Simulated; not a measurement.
# Li4Ge2Zr, PBE: a self-consistent calculation at fixed positions

Program: an electronic-structure code (development build), plane waves with its own PAW datasets. The cell is strained, with displaced atoms. It was generated, and needn't be a real material.

## Input

Lengths are in Å, energies in eV and positions fractional. Keys for the starting density, mixing and convergence are left out.

```yaml
crystal:
  lattice:
    - [4.588922, -0.010982, -0.033826]
    - [-2.303971, 4.084662, 0.054333]
    - [-2.341055, 1.420683, 6.147712]
  atoms:
    - { symbol: Li, position: [0.757345, 0.129865, 0.384748] }
    - { symbol: Li, position: [0.217615, 0.806587, 0.608921] }
    - { symbol: Li, position: [0.987103, 0.057423, 0.808955] }
    - { symbol: Li, position: [0.050567, 0.863233, 0.254232] }
    - { symbol: Ge, position: [0.584034, 0.425151, 0.869679] }
    - { symbol: Ge, position: [0.348434, 0.604408, 0.074113] }
    - { symbol: Zr, position: [0.427225, 0.529094, 0.477113] }
kpoints:
  mp_grid: { grid: [5, 5, 3], shift: [0.5, 0.0, 0.5] }
magnetization:
  spin_polarized: false
scf:
  occupations: { method: fermi_dirac }
  lower_state_search: "off"
hamiltonian:
  pseudopotentials: { kind: paw }
  xc: pbe
basis:
  ecutwfc: 420
```

## Result

- Free energy: -13590.1924 eV per cell, -1941.4561 eV per atom (its zero depends on the PAW datasets)
- Energy extrapolated to zero smearing: -13590.1196 eV per cell
- Valence electrons: 52
- k-points at the start of the run: 38
- Spin: not polarised

Electrons near each atom are the smooth valence density's integral over a sphere (radii in Å: Li 1.40, Ge 1.40, Zr 1.40). The spheres may overlap, only waves up to 11 Å⁻¹ are summed, and the values aren't ionic charges.

| Atom | Electrons |
|---|---|
| Li 1 | 2.96 |
| Li 2 | 3.00 |
| Li 3 | 2.88 |
| Li 4 | 2.88 |
| Ge 5 | 13.05 |
| Ge 6 | 12.93 |
| Zr 7 | 10.34 |

Long-wave Fourier components of the smooth valence density, as its integral over the cell times exp(-iG·r), in electrons:

| h k l | d, Å | Re | Im |
|---|---|---|---|
| 0 0 1 | 6.117 | 6.88 | 1.89 |
| 0 1 0 | 3.966 | -20.6 | 4.50 |
| 1 -1 -1 | 3.932 | -10.5 | -5.43 |
| 1 0 0 | 3.897 | -18.1 | -7.29 |
| 0 1 1 | 3.752 | -1.27 | -1.69 |
| 1 0 -1 | 3.665 | 1.31 | 2.02 |
| 1 -1 0 | 3.643 | 10.7 | 5.36 |
| 0 0 2 | 3.058 | 8.09 | 4.96 |
| 1 -1 -2 | 3.051 | -10.9 | 2.50 |
| 0 1 -1 | 3.021 | -14.0 | 2.64 |
| 1 0 1 | 3.006 | -11.1 | -3.71 |
| 0 1 2 | 2.753 | 0.78 | 1.85 |
| 1 0 -2 | 2.707 | 3.42 | -2.66 |
| 1 -1 1 | 2.678 | 10.6 | 3.82 |

This state isn't known to be the ground state.
